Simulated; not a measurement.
# Y2Pd2Au2O6, r2SCAN: a self-consistent calculation at fixed positions

Program: an electronic-structure code (development build), plane waves with its own PAW datasets. The cell is a known structure type with other elements put in, at an estimated volume. It was generated, and needn't be a real material.

## Input

Lengths are in Å, energies in eV and positions fractional. Keys for the starting density, mixing and convergence are left out.

```yaml
crystal:
  lattice:
    - [0.0, 3.572655, 0.0]
    - [5.95087, -1.786327, 0.0]
    - [1.679698, 0.0, -6.466052]
  atoms:
    - { symbol: "Y", position: [0.65042, 0.30084, 0.92262] }
    - { symbol: "Y", position: [0.34958, 0.69916, 0.07738] }
    - { symbol: Pd, position: [0.007, 0.014, 0.22078] }
    - { symbol: Pd, position: [0.993, 0.986, 0.77922] }
    - { symbol: Au, position: [0.35653, 0.71306, 0.56387] }
    - { symbol: Au, position: [0.64347, 0.28694, 0.43613] }
    - { symbol: O, position: [0.8305, 0.661, 0.869] }
    - { symbol: O, position: [0.1695, 0.339, 0.131] }
    - { symbol: O, position: [0.4938, 0.9876, 0.8054] }
    - { symbol: O, position: [0.5062, 0.0124, 0.1946] }
    - { symbol: O, position: [0.1523, 0.3046, 0.726] }
    - { symbol: O, position: [0.8477, 0.6954, 0.274] }
kpoints:
  mp_grid: { grid: [5, 3, 3], shift: [0.5, 0.5, 0.5] }
magnetization:
  spin_polarized: false
scf:
  occupations: { method: fermi_dirac }
  lower_state_search: "off"
hamiltonian:
  pseudopotentials: { kind: paw }
  xc: r2scan
basis:
  ecutwfc: 500
```

## Result

- Free energy: -51426.5449 eV per cell, -4285.5454 eV per atom (its zero depends on the PAW datasets)
- Energy extrapolated to zero smearing: -51426.5414 eV per cell
- Valence electrons: 132
- k-points at the start of the run: 23
- Spin: not polarised

Electrons near each atom are the smooth valence density's integral over a sphere (radii in Å: Y 1.40, Pd 1.40, Au 1.40, O 0.95). The spheres may overlap, only waves up to 11 Å⁻¹ are summed, and the values aren't ionic charges.

| Atom | Electrons |
|---|---|
| Y 1 | 9.49 |
| Y 2 | 9.49 |
| Pd 3 | 19.02 |
| Pd 4 | 19.02 |
| Au 5 | 17.68 |
| Au 6 | 17.68 |
| O 7 | 5.88 |
| O 8 | 5.88 |
| O 9 | 6.08 |
| O 10 | 6.08 |
| O 11 | 5.83 |
| O 12 | 5.83 |

Long-wave Fourier components of the smooth valence density, as its integral over the cell times exp(-iG·r), in electrons:

| h k l | d, Å | Re | Im |
|---|---|---|---|
| 0 0 1 | 6.466 | 0.55 | 0.00 |
| 0 1 0 | 5.760 | 19.7 | 0.00 |
| 0 1 1 | 4.965 | 3.12 | 0.00 |
| 0 1 -1 | 3.847 | 12.0 | 0.00 |
| 1 0 0 | 3.412 | 2.71 | 0.00 |
| 1 -1 0 | 3.412 | 2.71 | 0.00 |
| 0 0 2 | 3.233 | -15.4 | 0.00 |
| 0 1 2 | 3.181 | -17.4 | 0.00 |
| 1 0 1 | 3.115 | 15.7 | 0.00 |
| 1 -1 -1 | 3.115 | 15.7 | 0.00 |
| 1 0 -1 | 2.929 | 7.17 | 0.00 |
| 1 -1 1 | 2.929 | 7.17 | 0.00 |
| 0 2 1 | 2.917 | 13.4 | 0.00 |
| 0 2 0 | 2.880 | -8.35 | 0.00 |

This state isn't known to be the ground state.
